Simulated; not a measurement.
# O3PbTi, r2SCAN: a self-consistent calculation at fixed positions

Program: an electronic-structure code (development build), plane waves with its own PAW datasets. The cell is strained, with displaced atoms. It was generated, and needn't be a real material.

## Input

Lengths are in Å, energies in eV and positions fractional. Keys for the starting density, mixing and convergence are left out.

```yaml
crystal:
  lattice:
    - [4.01883496, -0.03625462, -0.01773154]
    - [-0.03625462, 4.07155407, -0.00303821]
    - [-0.01878029, -0.00321791, 4.24399904]
  atoms:
    - { symbol: O, position: [0.48029488, 0.98735118, 0.57583363] }
    - { symbol: O, position: [0.01561836, 0.51745565, 0.62706122] }
    - { symbol: O, position: [0.49865313, 0.50693897, 0.12588505] }
    - { symbol: Pb, position: [0.00437843, 0.97793075, 0.00237566] }
    - { symbol: Ti, position: [0.51400632, 0.51818989, 0.52889524] }
kpoints:
  mp_grid: { grid: [5, 5, 4], shift: [0.0, 0.5, 0.0] }
magnetization:
  spin_polarized: false
scf:
  occupations: { method: gaussian, width: 0.0152 }
  lower_state_search: "off"
hamiltonian:
  pseudopotentials: { kind: paw }
  xc: r2scan
basis:
  ecutwfc: 500
```

## Result

- Free energy: -16135.4316 eV per cell, -3227.0863 eV per atom (its zero depends on the PAW datasets)
- Energy extrapolated to zero smearing: -16135.4316 eV per cell
- Valence electrons: 44
- k-points at the start of the run: 51
- Spin: not polarised

Electrons near each atom are the smooth valence density's integral over a sphere (radii in Å: O 0.95, Pb 1.40, Ti 1.40). The spheres may overlap, only waves up to 11 Å⁻¹ are summed, and the values aren't ionic charges.

| Atom | Electrons |
|---|---|
| O 1 | 5.68 |
| O 2 | 5.68 |
| O 3 | 5.73 |
| Pb 4 | 11.74 |
| Ti 5 | 11.87 |

Long-wave Fourier components of the smooth valence density, as the integral over the cell of the density times exp(-iG·r), in electrons:

| h k l | d, Å | Re | Im |
|---|---|---|---|
| 0 0 1 | 4.244 | -3.67 | 3.85 |
| 0 1 0 | 4.071 | -4.36 | 3.52 |
| 1 0 0 | 4.018 | -4.29 | -0.70 |
| 0 1 -1 | 2.940 | 10.6 | -1.01 |
| 0 1 1 | 2.936 | 9.56 | 0.33 |
| 1 0 -1 | 2.931 | 11.4 | -2.99 |
| 1 0 1 | 2.905 | 12.2 | 2.92 |
| 1 -1 0 | 2.886 | 9.52 | -0.97 |
| 1 1 0 | 2.834 | 9.46 | -0.76 |
| 1 -1 -1 | 2.392 | 8.28 | 5.42 |
| 1 -1 1 | 2.381 | 8.63 | -6.94 |
| 1 1 -1 | 2.365 | 8.46 | 7.88 |
| 1 1 1 | 2.349 | 8.24 | -4.21 |
| 0 0 2 | 2.122 | 11.3 | -11.2 |

This state isn't known to be the ground state.
